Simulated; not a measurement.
# CaMg2Sb2, PBE: a self-consistent calculation at fixed positions

Program: an electronic-structure code (development build), plane waves with its own PAW datasets. The cell matches entry 7221200 of the Crystallography Open Database, at 1.000 times its volume per atom.

## Input

Lengths are in Å, energies in eV and positions fractional. Keys for the starting density, mixing and convergence are left out.

```yaml
crystal:
  lattice:
    - [4.660771, 0.0, 0.0]
    - [-2.330385, 4.036347, 0.0]
    - [0.0, 0.0, 7.581254]
  atoms:
    - { symbol: Ca, position: [0.0, 0.0, 0.0] }
    - { symbol: Mg, position: [0.3333, 0.6667, 0.6315] }
    - { symbol: Mg, position: [0.6667, 0.3333, 0.3685] }
    - { symbol: Sb, position: [0.3333, 0.6667, 0.246] }
    - { symbol: Sb, position: [0.6667, 0.3333, 0.754] }
kpoints:
  mp_grid: { grid: [5, 5, 3], shift: [0.0, 0.0, 0.0] }
magnetization:
  spin_polarized: false
scf:
  occupations: { method: fermi_dirac }
  lower_state_search: "off"
hamiltonian:
  pseudopotentials: { kind: paw }
  xc: pbe
basis:
  ecutwfc: 420
```

## Result

- Free energy: -18637.0425 eV per cell, -3727.4085 eV per atom (its zero depends on the PAW datasets)
- Energy extrapolated to zero smearing: -18637.0419 eV per cell
- Valence electrons: 60
- k-points at the start of the run: 24
- Spin: not polarised

Electrons near each atom are the smooth valence density's integral over a sphere (radii in Å: Ca 1.40, Mg 1.40, Sb 1.40). The spheres may overlap, only waves up to 11 Å⁻¹ are summed, and the values aren't ionic charges.

| Atom | Electrons |
|---|---|
| Ca 1 | 8.36 |
| Mg 2 | 8.89 |
| Mg 3 | 8.89 |
| Sb 4 | 13.27 |
| Sb 5 | 13.27 |

Long-wave Fourier components of the smooth valence density, as its integral over the cell times exp(-iG·r), in electrons:

| h k l | d, Å | Re | Im |
|---|---|---|---|
| 0 0 1 | 7.581 | -3.02 | 0.00 |
| 1 0 0 | 4.036 | -12.1 | 0.00 |
| 0 1 0 | 4.036 | -12.1 | 0.00 |
| 1 -1 0 | 4.036 | -12.1 | 0.00 |
| 0 0 2 | 3.791 | -15.9 | 0.00 |
| 1 0 1 | 3.563 | 3.20 | 0.00 |
| 1 0 -1 | 3.563 | 19.2 | 0.00 |
| 0 1 1 | 3.563 | 19.2 | 0.00 |
| 0 1 -1 | 3.563 | 3.20 | 0.00 |
| 1 -1 1 | 3.563 | 19.2 | 0.00 |
| 1 -1 -1 | 3.563 | 3.21 | 0.00 |
| 0 1 2 | 2.763 | 26.5 | 0.00 |
| 0 1 -2 | 2.763 | 1.55 | 0.00 |
| 1 0 2 | 2.763 | 1.55 | 0.00 |

This state isn't known to be the ground state.
